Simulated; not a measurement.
# Cs2Cl6Re, PBE: a self-consistent calculation at fixed positions

Program: an electronic-structure code (development build), plane waves with its own PAW datasets. The cell matches entry 1539495 of the Crystallography Open Database, at 1.032 times its volume per atom.

## Input

Lengths are in Å, energies in eV and positions fractional. Keys for the starting density, mixing and convergence are left out.

```yaml
crystal:
  lattice:
    - [0.0, 5.181932, 5.181932]
    - [5.181932, 0.0, 5.181932]
    - [5.181932, 5.181932, 0.0]
  atoms:
    - { symbol: Cs, position: [0.25, 0.25, 0.25] }
    - { symbol: Cs, position: [0.75, 0.75, 0.75] }
    - { symbol: Cl, position: [0.7698, 0.2302, 0.2302] }
    - { symbol: Cl, position: [0.2302, 0.7698, 0.2302] }
    - { symbol: Cl, position: [0.2302, 0.7698, 0.7698] }
    - { symbol: Cl, position: [0.7698, 0.2302, 0.7698] }
    - { symbol: Cl, position: [0.2302, 0.2302, 0.7698] }
    - { symbol: Cl, position: [0.7698, 0.7698, 0.2302] }
    - { symbol: Re, position: [0.0, 0.0, 0.0] }
kpoints:
  mp_grid: { grid: [3, 3, 3], shift: [0.0, 0.0, 0.0] }
magnetization:
  spin_polarized: false
scf:
  occupations: { method: fermi_dirac }
  lower_state_search: "off"
hamiltonian:
  pseudopotentials: { kind: paw }
  xc: pbe
basis:
  ecutwfc: 420
```

## Result

- Free energy: -28698.0709 eV per cell, -3188.6745 eV per atom (its zero depends on the PAW datasets)
- Energy extrapolated to zero smearing: -28697.8883 eV per cell
- Valence electrons: 75
- k-points at the start of the run: 4
- Spin: not polarised

Electrons near each atom are the smooth valence density's integral over a sphere (radii in Å: Cs 1.40, Cl 1.28, Re 1.40). The spheres may overlap, only waves up to 11 Å⁻¹ are summed, and the values aren't ionic charges.

| Atom | Electrons |
|---|---|
| Cs 1 | 6.68 |
| Cs 2 | 6.68 |
| Cl 3 | 6.24 |
| Cl 4 | 6.24 |
| Cl 5 | 6.24 |
| Cl 6 | 6.24 |
| Cl 7 | 6.24 |
| Cl 8 | 6.24 |
| Re 9 | 13.54 |

Long-wave Fourier components of the smooth valence density, as its integral over the cell times exp(-iG·r), in electrons:

| h k l | d, Å | Re | Im |
|---|---|---|---|
| 0 0 1 | 5.984 | 16.9 | 0.00 |
| 0 1 0 | 5.984 | 16.9 | 0.00 |
| 1 0 0 | 5.984 | 16.9 | 0.00 |
| 1 1 1 | 5.984 | 16.9 | 0.00 |
| 0 1 1 | 5.182 | 11.5 | 0.00 |
| 1 0 1 | 5.182 | 11.5 | 0.00 |
| 1 1 0 | 5.182 | 11.5 | 0.00 |
| 0 1 -1 | 3.664 | 9.66 | 0.00 |
| 1 0 -1 | 3.664 | 9.66 | 0.00 |
| 1 1 2 | 3.664 | 9.66 | 0.00 |
| 1 2 1 | 3.664 | 9.66 | 0.00 |
| 1 -1 0 | 3.664 | 9.66 | 0.00 |
| 2 1 1 | 3.664 | 9.66 | 0.00 |
| 0 1 2 | 3.125 | 7.54 | 0.00 |

This state isn't known to be the ground state.
